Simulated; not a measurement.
# Gd3S3I3, PBE: a self-consistent calculation at fixed positions

Program: an electronic-structure code (development build), plane waves with its own PAW datasets. The cell is strained, with displaced atoms. It was generated, and needn't be a real material.

## Input

Lengths are in Å, energies in eV and positions fractional. Keys for the starting density, mixing and convergence are left out.

```yaml
crystal:
  lattice:
    - [5.125135, 8.982724, 0.010803]
    - [-5.259216, 9.060136, 0.281287]
    - [-0.105276, 0.065637, 4.125751]
  atoms:
    - { symbol: Gd, position: [0.813595, 0.344848, 0.549459], spin: 7.0 }
    - { symbol: Gd, position: [0.401092, 0.824742, 0.516426], spin: 7.0 }
    - { symbol: Gd, position: [0.779965, 0.852379, 0.421862], spin: 7.0 }
    - { symbol: S, position: [0.171724, 0.179745, 0.456135] }
    - { symbol: S, position: [0.157892, 0.619687, 0.645519] }
    - { symbol: S, position: [0.619342, 0.245326, 0.429339] }
    - { symbol: I, position: [0.53261, 0.962964, 0.007008] }
    - { symbol: I, position: [0.95066, 0.502487, 0.091623] }
    - { symbol: I, position: [0.533169, 0.476848, 0.025161] }
kpoints:
  mp_grid: { grid: [2, 2, 5], shift: [0.0, 0.5, 0.5] }
magnetization:
  spin_polarized: true
scf:
  occupations: { method: gaussian, width: 0.1471 }
hamiltonian:
  pseudopotentials: { kind: paw }
  xc: pbe
basis:
  ecutwfc: 420
```

## Result

- Free energy: -53243.9496 eV per cell, -5915.9944 eV per atom (its zero depends on the PAW datasets)
- Energy extrapolated to zero smearing: -53243.8796 eV per cell
- Valence electrons: 123
- k-points at the start of the run: 10
- Spin: collinear
- Total spin moment of the cell: about 19.9 μB

Electrons near each atom are the smooth valence density's integral over a sphere (radii in Å: Gd 1.40, S 1.32, I 1.40). The spheres may overlap, only waves up to 11 Å⁻¹ are summed, and the values aren't ionic charges. The spin moments are the program's own, from other spheres that don't overlap.

| Atom | Electrons | Spin moment, μB |
|---|---|---|
| Gd 1 | 15.58 | 6.80 |
| Gd 2 | 15.56 | 6.86 |
| Gd 3 | 15.64 | 6.75 |
| S 4 | 5.00 | -0.35 |
| S 5 | 4.90 | -0.71 |
| S 6 | 5.19 | -0.06 |
| I 7 | 15.17 | -0.02 |
| I 8 | 15.01 | -0.06 |
| I 9 | 15.03 | -0.04 |

Long-wave Fourier components of the smooth valence density, as the integral over the cell of the density times exp(-iG·r), in electrons:

| h k l | d, Å | Re | Im |
|---|---|---|---|
| 0 1 0 | 9.046 | -9.72 | 8.98 |
| 1 1 0 | 9.017 | -13.6 | -18.8 |
| 1 0 0 | 8.939 | -18.2 | 27.2 |
| 1 2 0 | 5.232 | -33.7 | -11.4 |
| 1 -1 0 | 5.187 | -29.7 | 4.57 |
| 2 1 0 | 5.171 | -24.2 | 0.67 |
| 0 2 0 | 4.523 | 14.1 | 37.7 |
| 2 2 0 | 4.509 | 11.7 | -13.4 |
| 2 0 0 | 4.470 | 13.3 | 12.3 |
| 0 0 1 | 4.120 | -10.7 | -9.85 |
| 0 1 1 | 3.838 | -13.6 | -3.26 |
| 1 1 1 | 3.793 | -7.12 | 19.1 |
| 1 0 -1 | 3.783 | -19.0 | -1.31 |
| 1 1 -1 | 3.704 | -15.2 | -3.16 |

This state isn't known to be the ground state.
